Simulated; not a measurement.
# Lu2BrClO2, PBE0: a self-consistent calculation at fixed positions

Program: an electronic-structure code (development build), plane waves with its own PAW datasets. The cell is a crystal's, with a point defect. It was generated, and needn't be a real material.

## Input

Lengths are in Å, energies in eV and positions fractional. Keys for the starting density, mixing and convergence are left out.

```yaml
crystal:
  lattice:
    - [3.807193, -0.018428, 0.006729]
    - [-0.018428, 3.754732, -0.013834]
    - [0.014932, -0.030699, 8.200002]
  atoms:
    - { symbol: Lu, position: [0.721523, 0.721713, 0.34759] }
    - { symbol: Lu, position: [0.26507, 0.259706, 0.639279] }
    - { symbol: Br, position: [0.212562, 0.235213, 0.155976] }
    - { symbol: Cl, position: [0.745561, 0.746305, 0.861228] }
    - { symbol: O, position: [0.809044, 0.229756, 0.494435] }
    - { symbol: O, position: [0.207081, 0.7907, 0.509027] }
kpoints:
  mp_grid: { grid: [3, 3, 2], shift: [0, 0, 0] }
magnetization:
  spin_polarized: false
scf:
  occupations: { method: fermi_dirac }
hamiltonian:
  pseudopotentials: { kind: paw }
  xc: pbe0
basis:
  ecutwfc: 420
```

## Result

The hybrid ran on the mesh above. Its free energy and density were then corrected to a 5×5×3 mesh, by adding the change that a PBE run showed between the two meshes.

- Free energy: -34471.5777 eV per cell, -5745.2630 eV per atom (its zero depends on the PAW datasets)
- Valence electrons: 76
- k-points at the start of the run: 10
- Spin: not polarised

Electrons near each atom are the smooth valence density's integral over a sphere (radii in Å: Lu 1.40, Br 1.40, Cl 1.28, O 0.95). The spheres may overlap, only waves up to 11 Å⁻¹ are summed, and the values aren't ionic charges.

| Atom | Electrons |
|---|---|
| Lu 1 | 22.81 |
| Lu 2 | 22.99 |
| Br 3 | 6.13 |
| Cl 4 | 6.19 |
| O 5 | 5.79 |
| O 6 | 5.79 |

Long-wave Fourier components of the smooth valence density, as its integral over the cell times exp(-iG·r), in electrons:

| h k l | d, Å | Re | Im |
|---|---|---|---|
| 0 0 1 | 8.200 | -32.5 | -1.28 |
| 0 0 2 | 4.100 | -2.03 | -0.26 |
| 1 0 0 | 3.807 | -1.19 | 0.28 |
| 0 1 0 | 3.755 | -2.36 | 0.20 |
| 1 0 1 | 3.458 | 23.4 | 2.79 |
| 1 0 -1 | 3.448 | -22.8 | 1.72 |
| 0 1 -1 | 3.423 | -21.3 | 0.72 |
| 0 1 1 | 3.404 | 23.0 | 3.67 |
| 1 0 2 | 2.795 | -33.8 | -4.16 |
| 1 0 -2 | 2.785 | 41.2 | -0.44 |
| 0 1 -2 | 2.779 | 38.7 | -0.16 |
| 0 1 2 | 2.759 | -33.0 | -4.35 |
| 0 0 3 | 2.733 | 16.4 | 5.15 |
| 1 -1 0 | 2.686 | 29.8 | -0.29 |

This state isn't known to be the ground state.
